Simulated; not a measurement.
# Dy2C4Ni2, PBE: a self-consistent calculation at fixed positions

Program: an electronic-structure code (development build), plane waves with its own PAW datasets. The cell is strained, with displaced atoms. It was generated, and needn't be a real material.

## Input

Lengths are in Å, energies in eV and positions fractional. Keys for the starting density, mixing and convergence are left out.

```yaml
crystal:
  lattice:
    - [-7.170074, -0.019563, -0.010998]
    - [-0.001524, -2.273396, 3.044154]
    - [0.010841, 2.284054, 3.052106]
  atoms:
    - { symbol: Dy, position: [0.019945, 0.011967, 0.98061] }
    - { symbol: Dy, position: [0.497521, 0.996677, 0.957752] }
    - { symbol: C, position: [0.235482, 0.128829, 0.438745] }
    - { symbol: C, position: [0.777569, 0.185136, 0.450373] }
    - { symbol: C, position: [0.246618, 0.441391, 0.126755] }
    - { symbol: C, position: [0.745364, 0.44782, 0.172335] }
    - { symbol: Ni, position: [0.251851, 0.621324, 0.609268] }
    - { symbol: Ni, position: [0.774322, 0.608558, 0.632936] }
kpoints:
  mp_grid: { grid: [3, 5, 5], shift: [0.5, 0.0, 0.5] }
magnetization:
  spin_polarized: false
scf:
  occupations: { method: fermi_dirac }
  lower_state_search: "off"
hamiltonian:
  pseudopotentials: { kind: paw }
  xc: pbe
basis:
  ecutwfc: 420
```

## Result

- Free energy: -33888.2610 eV per cell, -4236.0326 eV per atom (its zero depends on the PAW datasets)
- Energy extrapolated to zero smearing: -33887.4893 eV per cell
- Valence electrons: 92
- k-points at the start of the run: 38
- Spin: not polarised

Electrons near each atom are the smooth valence density's integral over a sphere (radii in Å: Dy 1.40, C 1.06, Ni 1.38). The spheres may overlap, only waves up to 11 Å⁻¹ are summed, and the values aren't ionic charges.

| Atom | Electrons |
|---|---|
| Dy 1 | 18.04 |
| Dy 2 | 17.94 |
| C 3 | 4.17 |
| C 4 | 4.43 |
| C 5 | 4.13 |
| C 6 | 4.41 |
| Ni 7 | 18.42 |
| Ni 8 | 18.25 |

Long-wave Fourier components of the smooth valence density, as its integral over the cell times exp(-iG·r), in electrons:

| h k l | d, Å | Re | Im |
|---|---|---|---|
| 1 0 0 | 7.170 | 3.22 | -2.80 |
| 0 0 1 | 3.656 | 4.81 | 19.6 |
| 0 1 0 | 3.644 | 4.30 | 12.3 |
| 2 0 0 | 3.585 | -11.5 | 1.82 |
| 1 0 -1 | 3.265 | -0.83 | -0.37 |
| 1 1 0 | 3.252 | -0.04 | -3.97 |
| 1 0 1 | 3.249 | -2.60 | -1.54 |
| 1 -1 0 | 3.245 | -2.51 | -2.69 |
| 0 1 1 | 3.048 | 19.7 | -17.7 |
| 1 -1 -1 | 2.808 | 1.32 | 2.72 |
| 1 1 1 | 2.802 | -1.28 | -6.00 |
| 2 0 -1 | 2.568 | 43.3 | 2.56 |
| 2 1 0 | 2.559 | 39.3 | -17.7 |
| 2 -1 0 | 2.552 | 44.2 | 7.02 |

This state isn't known to be the ground state.
